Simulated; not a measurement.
# Ga2Ho, PBE: a self-consistent calculation at fixed positions

Program: an electronic-structure code (development build), plane waves with its own PAW datasets. The cell is a known structure type with other elements put in, at an estimated volume. It was generated, and needn't be a real material.

## Input

Lengths are in Å, energies in eV and positions fractional. Keys for the starting density, mixing and convergence are left out.

```yaml
crystal:
  lattice:
    - [2.086708, 3.614284, 0.0]
    - [-2.086708, 3.614284, 0.0]
    - [0.0, 0.0, 4.341505]
  atoms:
    - { symbol: Ga, position: [0.3333, 0.3334, 0.5] }
    - { symbol: Ga, position: [0.6666, 0.6667, 0.5] }
    - { symbol: Ho, position: [0.0, 0.0, 0.0] }
kpoints:
  mp_grid: { grid: [5, 5, 4], shift: [0.0, 0.0, 0.5] }
magnetization:
  spin_polarized: false
scf:
  occupations: { method: fermi_dirac }
  lower_state_search: "off"
hamiltonian:
  pseudopotentials: { kind: paw }
  xc: pbe
basis:
  ecutwfc: 420
```

## Result

- Free energy: -18884.7006 eV per cell, -6294.9002 eV per atom (its zero depends on the PAW datasets)
- Energy extrapolated to zero smearing: -18884.3344 eV per cell
- Valence electrons: 47
- k-points at the start of the run: 18
- Spin: not polarised

Electrons near each atom are the smooth valence density's integral over a sphere (radii in Å: Ga 1.40, Ho 1.40). The spheres may overlap, only waves up to 11 Å⁻¹ are summed, and the values aren't ionic charges.

| Atom | Electrons |
|---|---|
| Ga 1 | 12.33 |
| Ga 2 | 12.33 |
| Ho 3 | 18.86 |

Long-wave Fourier components of the smooth valence density, as its integral over the cell times exp(-iG·r), in electrons:

| h k l | d, Å | Re | Im |
|---|---|---|---|
| 0 0 1 | 4.341 | -4.90 | 0.00 |
| 0 1 0 | 3.614 | 5.13 | 0.00 |
| 1 0 0 | 3.614 | 5.13 | 0.00 |
| 1 1 0 | 3.614 | 5.14 | 0.00 |
| 0 1 1 | 2.778 | 21.5 | 0.00 |
| 0 1 -1 | 2.778 | 21.5 | 0.00 |
| 1 0 1 | 2.778 | 21.5 | 0.00 |
| 1 0 -1 | 2.778 | 21.5 | 0.00 |
| 1 1 1 | 2.778 | 21.5 | 0.00 |
| 1 1 -1 | 2.778 | 21.5 | 0.00 |
| 0 0 2 | 2.171 | 25.0 | 0.00 |
| 1 -1 0 | 2.087 | 24.1 | 0.01 |
| 1 2 0 | 2.087 | 24.1 | 0.00 |
| 2 1 0 | 2.087 | 24.1 | 0.00 |

This state isn't known to be the ground state.
